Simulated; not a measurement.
# N2Ti2I2, PBE: a self-consistent calculation at fixed positions

Program: an electronic-structure code (development build), plane waves with its own PAW datasets. The cell is strained, with displaced atoms. It was generated, and needn't be a real material.

## Input

Lengths are in Å, energies in eV and positions fractional. Keys for the starting density, mixing and convergence are left out.

```yaml
crystal:
  lattice:
    - [3.946583, 0.100663, -0.123093]
    - [0.089782, 3.652433, -0.006507]
    - [-0.279699, -0.016578, 9.016482]
  atoms:
    - { symbol: "N", position: [0.986953, 0.027209, 0.984504] }
    - { symbol: "N", position: [0.467077, 0.487869, 0.027624] }
    - { symbol: Ti, position: [0.01172, 0.462068, 0.092125] }
    - { symbol: Ti, position: [0.443731, 0.045655, 0.938147] }
    - { symbol: I, position: [0.975515, 0.962218, 0.309191] }
    - { symbol: I, position: [0.446685, 0.504405, 0.69887] }
kpoints:
  mp_grid: { grid: [5, 5, 2], shift: [0.5, 0.5, 0.0] }
magnetization:
  spin_polarized: false
scf:
  occupations: { method: fermi_dirac }
  lower_state_search: "off"
hamiltonian:
  pseudopotentials: { kind: paw }
  xc: pbe
basis:
  ecutwfc: 420
```

## Result

- Free energy: -20799.1350 eV per cell, -3466.5225 eV per atom (its zero depends on the PAW datasets)
- Energy extrapolated to zero smearing: -20799.1334 eV per cell
- Valence electrons: 68
- k-points at the start of the run: 26
- Spin: not polarised

Electrons near each atom are the smooth valence density's integral over a sphere (radii in Å: N 1.02, Ti 1.40, I 1.40). The spheres may overlap, only waves up to 11 Å⁻¹ are summed, and the values aren't ionic charges.

| Atom | Electrons |
|---|---|
| N 1 | 5.02 |
| N 2 | 5.05 |
| Ti 3 | 11.62 |
| Ti 4 | 11.79 |
| I 5 | 15.19 |
| I 6 | 15.14 |

Long-wave Fourier components of the smooth valence density, as its integral over the cell times exp(-iG·r), in electrons:

| h k l | d, Å | Re | Im |
|---|---|---|---|
| 0 0 1 | 9.003 | 18.4 | -1.92 |
| 0 0 2 | 4.502 | -1.81 | -1.62 |
| 1 0 0 | 3.937 | 1.14 | -6.33 |
| 1 0 -1 | 3.692 | -6.83 | 24.7 |
| 0 1 0 | 3.649 | -0.48 | -2.25 |
| 1 0 1 | 3.528 | 4.92 | -30.1 |
| 0 1 -1 | 3.383 | -1.85 | 6.99 |
| 0 1 1 | 3.380 | 2.15 | -18.3 |
| 1 0 -2 | 3.059 | 0.59 | -3.89 |
| 0 0 3 | 3.001 | 25.4 | -2.55 |
| 1 0 2 | 2.877 | -3.39 | 1.76 |
| 0 1 -2 | 2.836 | 4.42 | -29.5 |
| 0 1 2 | 2.833 | 1.46 | 19.8 |
| 1 1 0 | 2.745 | 10.5 | 5.45 |

This state isn't known to be the ground state.
